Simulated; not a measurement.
# Bi4I4S4, PBE: a self-consistent calculation at fixed positions

Program: an electronic-structure code (development build), plane waves with its own PAW datasets. The cell matches entry 1535800 of the Crystallography Open Database, at 1.035 times its volume per atom.

## Input

Lengths are in Å, energies in eV and positions fractional. Keys for the starting density, mixing and convergence are left out.

```yaml
crystal:
  lattice:
    - [8.557917, 0.0, 0.0]
    - [0.0, 10.267478, 0.0]
    - [0.0, 0.0, 4.187917]
  atoms:
    - { symbol: Bi, position: [0.13, 0.127, 0.25] }
    - { symbol: Bi, position: [0.87, 0.873, 0.75] }
    - { symbol: Bi, position: [0.63, 0.373, 0.25] }
    - { symbol: Bi, position: [0.37, 0.627, 0.75] }
    - { symbol: I, position: [0.48, 0.82, 0.25] }
    - { symbol: I, position: [0.52, 0.18, 0.75] }
    - { symbol: I, position: [0.98, 0.68, 0.25] }
    - { symbol: I, position: [0.02, 0.32, 0.75] }
    - { symbol: S, position: [0.825, 0.04, 0.25] }
    - { symbol: S, position: [0.175, 0.96, 0.75] }
    - { symbol: S, position: [0.325, 0.46, 0.25] }
    - { symbol: S, position: [0.675, 0.54, 0.75] }
kpoints:
  mp_grid: { grid: [2, 2, 4], shift: [0.5, 0.0, 0.5] }
magnetization:
  spin_polarized: false
scf:
  occupations: { method: fermi_dirac }
  lower_state_search: "off"
hamiltonian:
  pseudopotentials: { kind: paw }
  xc: pbe
basis:
  ecutwfc: 420
```

## Result

- Free energy: -83249.9334 eV per cell, -6937.4945 eV per atom (its zero depends on the PAW datasets)
- Energy extrapolated to zero smearing: -83249.9332 eV per cell
- Valence electrons: 152
- k-points at the start of the run: 4
- Spin: not polarised

Electrons near each atom are the smooth valence density's integral over a sphere (radii in Å: Bi 1.40, I 1.40, S 1.32). The spheres may overlap, only waves up to 11 Å⁻¹ are summed, and the values aren't ionic charges.

| Atom | Electrons |
|---|---|
| Bi 1 | 12.65 |
| Bi 2 | 12.65 |
| Bi 3 | 12.65 |
| Bi 4 | 12.65 |
| I 5 | 15.11 |
| I 6 | 15.11 |
| I 7 | 15.11 |
| I 8 | 15.11 |
| S 9 | 5.23 |
| S 10 | 5.23 |
| S 11 | 5.23 |
| S 12 | 5.23 |

Long-wave Fourier components of the smooth valence density, as its integral over the cell times exp(-iG·r), in electrons:

| h k l | d, Å | Re | Im |
|---|---|---|---|
| 1 1 0 | 6.574 | 7.86 | 0.00 |
| 1 -1 0 | 6.574 | 7.86 | 0.00 |
| 0 2 0 | 5.134 | -20.7 | 0.00 |
| 1 2 0 | 4.402 | -18.7 | 0.00 |
| 1 -2 0 | 4.402 | 18.7 | 0.00 |
| 2 0 0 | 4.279 | 37.8 | 0.00 |
| 2 1 0 | 3.950 | -36.4 | 0.00 |
| 2 -1 0 | 3.950 | 36.4 | 0.00 |
| 0 1 1 | 3.878 | 12.6 | 0.00 |
| 0 1 -1 | 3.878 | -12.6 | 0.00 |
| 1 1 1 | 3.532 | -9.44 | 0.00 |
| 1 1 -1 | 3.532 | 9.44 | 0.00 |
| 1 -1 1 | 3.532 | -9.44 | 0.00 |
| 1 -1 -1 | 3.532 | 9.44 | 0.00 |

This state isn't known to be the ground state.
